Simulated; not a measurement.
# PdTe2, r2SCAN: a self-consistent calculation at fixed positions

Program: an electronic-structure code (development build), plane waves with its own PAW datasets. The cell matches entry 9009115 of the Crystallography Open Database, at 1.030 times its volume per atom.

## Input

Lengths are in Å, energies in eV and positions fractional. Keys for the starting density, mixing and convergence are left out.

```yaml
crystal:
  lattice:
    - [4.07651177, 0.0, 0.0]
    - [-2.03825589, 3.5303612, 0.0]
    - [0.0, 0.0, 5.17701342]
  atoms:
    - { symbol: Pd, position: [0.0, 0.0, 0.0] }
    - { symbol: Te, position: [0.33333, 0.66667, 0.25] }
    - { symbol: Te, position: [0.66667, 0.33333, 0.75] }
kpoints:
  mp_grid: { grid: [5, 5, 4], shift: [0.0, 0.0, 0.5] }
magnetization:
  spin_polarized: false
scf:
  occupations: { method: fermi_dirac, width: 0.0114 }
  lower_state_search: "off"
hamiltonian:
  pseudopotentials: { kind: paw }
  xc: r2scan
basis:
  ecutwfc: 500
```

## Result

- Free energy: -20976.4018 eV per cell, -6992.1339 eV per atom (its zero depends on the PAW datasets)
- Energy extrapolated to zero smearing: -20976.4009 eV per cell
- Valence electrons: 50
- k-points at the start of the run: 14
- Spin: not polarised

Electrons near each atom are the smooth valence density's integral over a sphere (radii in Å: Pd 1.40, Te 1.40). The spheres may overlap, only waves up to 11 Å⁻¹ are summed, and the values aren't ionic charges.

| Atom | Electrons |
|---|---|
| Pd 1 | 17.49 |
| Te 2 | 14.09 |
| Te 3 | 14.09 |

Long-wave Fourier components of the smooth valence density, as its integral over the cell times exp(-iG·r), in electrons:

| h k l | d, Å | Re | Im |
|---|---|---|---|
| 0 0 1 | 5.177 | 15.3 | 0.00 |
| 1 0 0 | 3.530 | 2.43 | 0.00 |
| 0 1 0 | 3.530 | 2.43 | 0.00 |
| 1 -1 0 | 3.530 | 2.43 | 0.00 |
| 1 0 1 | 2.917 | -4.43 | 0.00 |
| 1 0 -1 | 2.917 | 27.2 | 0.00 |
| 0 1 1 | 2.917 | 27.2 | 0.00 |
| 0 1 -1 | 2.917 | -4.43 | 0.00 |
| 1 -1 1 | 2.917 | 27.2 | 0.00 |
| 1 -1 -1 | 2.917 | -4.43 | 0.00 |
| 0 0 2 | 2.588 | -6.06 | 0.00 |
| 0 1 2 | 2.087 | 14.2 | 0.00 |
| 0 1 -2 | 2.087 | 14.2 | 0.00 |
| 1 0 2 | 2.087 | 14.2 | 0.00 |

This state isn't known to be the ground state.
